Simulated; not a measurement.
# GaRu2V, HSE06: a self-consistent calculation at fixed positions

Program: an electronic-structure code (development build), plane waves with its own PAW datasets. The cell is a known structure type with other elements put in, at an estimated volume. It was generated, and needn't be a real material.

## Input

Lengths are in Å, energies in eV and positions fractional. Keys for the starting density, mixing and convergence are left out.

```yaml
crystal:
  lattice:
    - [0.0, 3.043764, 3.043764]
    - [3.043764, 0.0, 3.043764]
    - [3.043764, 3.043764, 0.0]
  atoms:
    - { symbol: Ga, position: [0.0, 0.0, 0.0] }
    - { symbol: Ru, position: [0.25, 0.25, 0.25] }
    - { symbol: Ru, position: [0.75, 0.75, 0.75] }
    - { symbol: V, position: [0.5, 0.5, 0.5] }
kpoints:
  mp_grid: { grid: [3, 3, 3], shift: [0, 0, 0] }
magnetization:
  spin_polarized: false
scf:
  occupations: { method: fermi_dirac }
hamiltonian:
  pseudopotentials: { kind: paw }
  xc: hse06
basis:
  ecutwfc: 420
```

## Result

The hybrid ran on the mesh above. Its free energy and density were then corrected to a 5×5×5 mesh, by adding the change that a PBE run showed between the two meshes.

- Free energy: -18457.6307 eV per cell, -4614.4077 eV per atom (its zero depends on the PAW datasets)
- Valence electrons: 58
- k-points at the start of the run: 4
- Spin: not polarised

Electrons near each atom are the smooth valence density's integral over a sphere (radii in Å: Ga 1.40, Ru 1.40, V 1.40). The spheres may overlap, only waves up to 11 Å⁻¹ are summed, and the values aren't ionic charges.

| Atom | Electrons |
|---|---|
| Ga 1 | 12.39 |
| Ru 2 | 15.33 |
| Ru 3 | 15.33 |
| V 4 | 12.28 |

Long-wave Fourier components of the smooth valence density, as the integral over the cell of the density times exp(-iG·r), in electrons:

| h k l | d, Å | Re | Im |
|---|---|---|---|
| 0 0 1 | 3.515 | 0.68 | 0.00 |
| 0 1 0 | 3.515 | 0.68 | 0.00 |
| 1 0 0 | 3.515 | 0.68 | 0.00 |
| 1 1 1 | 3.515 | 0.68 | 0.00 |
| 0 1 1 | 3.044 | -2.11 | 0.00 |
| 1 0 1 | 3.044 | -2.11 | 0.00 |
| 1 1 0 | 3.044 | -2.11 | 0.00 |
| 0 1 -1 | 2.152 | 26.3 | 0.00 |
| 1 0 -1 | 2.152 | 26.3 | 0.00 |
| 1 1 2 | 2.152 | 26.3 | 0.00 |
| 1 2 1 | 2.152 | 26.3 | 0.00 |
| 1 -1 0 | 2.152 | 26.3 | 0.00 |
| 2 1 1 | 2.152 | 26.3 | 0.00 |
| 0 1 2 | 1.835 | 1.50 | 0.00 |

This state isn't known to be the ground state.
